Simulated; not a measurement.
# C4B4Nd2, r2SCAN: a self-consistent calculation at fixed positions

Program: an electronic-structure code (development build), plane waves with its own PAW datasets. The cell matches entry 1521692 of the Crystallography Open Database, at 1.046 times its volume per atom.

## Input

Lengths are in Å, energies in eV and positions fractional. Keys for the starting density, mixing and convergence are left out.

```yaml
crystal:
  lattice:
    - [5.462183, 0.0, 0.0]
    - [0.0, 5.462183, 0.0]
    - [0.0, 0.0, 3.822229]
  atoms:
    - { symbol: C, position: [0.161, 0.661, 0.5] }
    - { symbol: C, position: [0.339, 0.161, 0.5] }
    - { symbol: C, position: [0.839, 0.339, 0.5] }
    - { symbol: C, position: [0.661, 0.839, 0.5] }
    - { symbol: B, position: [0.361, 0.861, 0.5] }
    - { symbol: B, position: [0.139, 0.361, 0.5] }
    - { symbol: B, position: [0.639, 0.139, 0.5] }
    - { symbol: B, position: [0.861, 0.639, 0.5] }
    - { symbol: Nd, position: [0.0, 0.0, 0.0] }
    - { symbol: Nd, position: [0.5, 0.5, 0.0] }
kpoints:
  mp_grid: { grid: [4, 4, 5], shift: [0.0, 0.0, 0.0] }
magnetization:
  spin_polarized: false
scf:
  occupations: { method: tetrahedron }
hamiltonian:
  pseudopotentials: { kind: paw }
  xc: r2scan
basis:
  ecutwfc: 500
```

## Result

- Free energy: -16322.7448 eV per cell, -1632.2745 eV per atom (its zero depends on the PAW datasets)
- Valence electrons: 56
- k-points at the start of the run: 42 (the crystal's symmetry wasn't imposed)
- Spin: not polarised

Electrons near each atom are the smooth valence density's integral over a sphere (radii in Å: C 1.06, B 1.15, Nd 1.40). The spheres may overlap, only waves up to 11 Å⁻¹ are summed, and the values aren't ionic charges.

| Atom | Electrons |
|---|---|
| C 1 | 4.22 |
| C 2 | 4.22 |
| C 3 | 4.22 |
| C 4 | 4.22 |
| B 5 | 3.63 |
| B 6 | 3.63 |
| B 7 | 3.63 |
| B 8 | 3.63 |
| Nd 9 | 11.55 |
| Nd 10 | 11.55 |

Long-wave Fourier components of the smooth valence density, as its integral over the cell times exp(-iG·r), in electrons:

| h k l | d, Å | Re | Im |
|---|---|---|---|
| 1 1 0 | 3.862 | 10.7 | 0.00 |
| 1 -1 0 | 3.862 | 10.7 | 0.00 |
| 0 0 1 | 3.822 | -2.23 | 0.00 |
| 0 2 0 | 2.731 | 6.67 | 0.00 |
| 2 0 0 | 2.731 | 6.67 | 0.00 |
| 1 1 1 | 2.717 | 15.7 | 0.00 |
| 1 1 -1 | 2.717 | 15.7 | 0.00 |
| 1 -1 1 | 2.717 | 15.7 | 0.00 |
| 1 -1 -1 | 2.717 | 15.7 | 0.00 |
| 1 2 0 | 2.443 | -2.93 | 0.00 |
| 1 -2 0 | 2.443 | 2.92 | 0.00 |
| 2 1 0 | 2.443 | 2.93 | 0.00 |
| 2 -1 0 | 2.443 | -2.92 | 0.00 |
| 0 2 1 | 2.222 | 11.5 | 0.00 |

This state isn't known to be the ground state.
